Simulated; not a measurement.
# Te6Si3, PBE: a self-consistent calculation at fixed positions

Program: an electronic-structure code (development build), plane waves with its own PAW datasets. The cell is a known structure type with other elements put in, at an estimated volume. It was generated, and needn't be a real material.

## Input

Lengths are in Å, energies in eV and positions fractional. Keys for the starting density, mixing and convergence are left out.

```yaml
crystal:
  lattice:
    - [0.0, 4.075743, 0.0]
    - [10.172553, -2.037872, 0.0]
    - [0.077235, 0.0, -5.409771]
  atoms:
    - { symbol: Te, position: [0.4556, 0.9112, 0.2246] }
    - { symbol: Te, position: [0.5444, 0.0888, 0.7754] }
    - { symbol: Te, position: [0.8804, 0.7608, 0.7198] }
    - { symbol: Te, position: [0.1196, 0.2392, 0.2802] }
    - { symbol: Si, position: [0.0, 0.0, 0.5] }
    - { symbol: Si, position: [0.3398, 0.6796, 0.9973] }
    - { symbol: Si, position: [0.6602, 0.3204, 0.0027] }
    - { symbol: Te, position: [0.7809, 0.5618, 0.2455] }
    - { symbol: Te, position: [0.2191, 0.4382, 0.7545] }
kpoints:
  mp_grid: { grid: [5, 2, 4], shift: [0.0, 0.5, 0.5] }
magnetization:
  spin_polarized: false
scf:
  occupations: { method: cold, width: 0.0516 }
  lower_state_search: "off"
hamiltonian:
  pseudopotentials: { kind: paw }
  xc: pbe
basis:
  ecutwfc: 420
```

## Result

- Free energy: -43784.6937 eV per cell, -4864.9660 eV per atom (its zero depends on the PAW datasets)
- Energy extrapolated to zero smearing: -43784.6939 eV per cell
- Valence electrons: 108
- k-points at the start of the run: 20
- Spin: not polarised

Electrons near each atom are the smooth valence density's integral over a sphere (radii in Å: Te 1.40, Si 1.40). The spheres may overlap, only waves up to 11 Å⁻¹ are summed, and the values aren't ionic charges.

| Atom | Electrons |
|---|---|
| Te 1 | 14.15 |
| Te 2 | 14.15 |
| Te 3 | 14.16 |
| Te 4 | 14.16 |
| Si 5 | 3.34 |
| Si 6 | 3.31 |
| Si 7 | 3.31 |
| Te 8 | 14.10 |
| Te 9 | 14.10 |

Long-wave Fourier components of the smooth valence density, as its integral over the cell times exp(-iG·r), in electrons:

| h k l | d, Å | Re | Im |
|---|---|---|---|
| 0 1 0 | 10.171 | 0.19 | 0.00 |
| 0 0 1 | 5.410 | 2.57 | 0.00 |
| 0 2 0 | 5.086 | 3.51 | 0.00 |
| 0 1 1 | 4.805 | -4.06 | 0.00 |
| 0 1 -1 | 4.748 | 0.12 | 0.00 |
| 1 0 0 | 3.996 | -0.90 | 0.00 |
| 1 -1 0 | 3.996 | -0.91 | 0.00 |
| 0 2 1 | 3.732 | 3.47 | 0.00 |
| 0 2 -1 | 3.679 | 1.13 | 0.00 |
| 1 1 0 | 3.493 | -34.6 | 0.00 |
| 1 -2 0 | 3.493 | -34.6 | 0.00 |
| 0 3 0 | 3.390 | -10.3 | 0.00 |
| 1 -1 -1 | 3.219 | -7.43 | 0.00 |
| 1 0 1 | 3.219 | -7.41 | 0.00 |

This state isn't known to be the ground state.
